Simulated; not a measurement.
# Lu2O6B2, a composed functional: a self-consistent calculation at fixed positions

Program: an electronic-structure code (development build), plane waves with its own PAW datasets. The cell is a known structure type with other elements put in, at an estimated volume, with no exact symmetry. It was generated, and needn't be a real material.

## Input

Lengths are in Å, energies in eV and positions fractional. Keys for the starting density, mixing and convergence are left out.

```yaml
crystal:
  lattice:
    - [2.36040555, 4.0548823, 0.09308845]
    - [-2.47753728, 4.1225075, 0.00378624]
    - [-2.340313, 1.45819977, 5.18180023]
  atoms:
    - { symbol: Lu, position: [0.009757, 0.003517, 0.993329] }
    - { symbol: Lu, position: [0.489312, 0.996331, 0.499883] }
    - { symbol: O, position: [0.989649, 0.771102, 0.747746] }
    - { symbol: O, position: [0.240474, 0.220377, 0.754194] }
    - { symbol: O, position: [0.520153, 0.499093, 0.752511] }
    - { symbol: O, position: [0.016776, 0.230274, 0.252317] }
    - { symbol: O, position: [0.758883, 0.754905, 0.261788] }
    - { symbol: O, position: [0.485793, 0.490546, 0.241993] }
    - { symbol: B, position: [0.258606, 0.500906, 0.73404] }
    - { symbol: B, position: [0.733789, 0.511779, 0.244321] }
kpoints:
  mp_grid: { grid: [5, 5, 4], shift: [0.0, 0.0, 0.0] }
magnetization:
  spin_polarized: false
scf:
  occupations: { method: fermi_dirac }
  lower_state_search: "off"
hamiltonian:
  pseudopotentials: { kind: paw }
  xc: { exchange: { b88: 0.14, pbe: 0.86 }, correlation: pbe }
basis:
  ecutwfc: 420
```

## Result

- Free energy: -33205.1947 eV per cell, -3320.5195 eV per atom (its zero depends on the PAW datasets)
- Energy extrapolated to zero smearing: -33205.1947 eV per cell
- Valence electrons: 92
- k-points at the start of the run: 51
- Spin: not polarised

Electrons near each atom are the smooth valence density's integral over a sphere (radii in Å: Lu 1.40, O 0.95, B 1.15). The spheres may overlap, only waves up to 11 Å⁻¹ are summed, and the values aren't ionic charges.

| Atom | Electrons |
|---|---|
| Lu 1 | 23.26 |
| Lu 2 | 23.18 |
| O 3 | 5.97 |
| O 4 | 6.03 |
| O 5 | 6.10 |
| O 6 | 5.98 |
| O 7 | 6.05 |
| O 8 | 6.10 |
| B 9 | 6.41 |
| B 10 | 6.81 |

Long-wave Fourier components of the smooth valence density, as the integral over the cell of the density times exp(-iG·r), in electrons:

| h k l | d, Å | Re | Im |
|---|---|---|---|
| 0 0 1 | 5.206 | -0.20 | 0.85 |
| 0 1 1 | 4.048 | -0.46 | 0.24 |
| 1 0 0 | 4.018 | 0.43 | -2.54 |
| 1 1 0 | 3.930 | 0.68 | -4.10 |
| 0 1 0 | 3.741 | 27.4 | -0.11 |
| 1 1 1 | 3.658 | 28.3 | 1.17 |
| 1 0 -1 | 3.571 | 26.0 | -1.15 |
| 1 0 1 | 2.896 | 42.7 | 0.58 |
| 0 1 2 | 2.836 | 42.0 | 2.23 |
| 1 1 -1 | 2.789 | 41.5 | -1.11 |
| 0 0 2 | 2.603 | 4.76 | 1.62 |
| 0 1 -1 | 2.534 | -0.08 | -2.41 |
| 1 1 2 | 2.512 | -0.07 | -1.93 |
| 1 0 -2 | 2.435 | 0.07 | -3.47 |

This state isn't known to be the ground state.
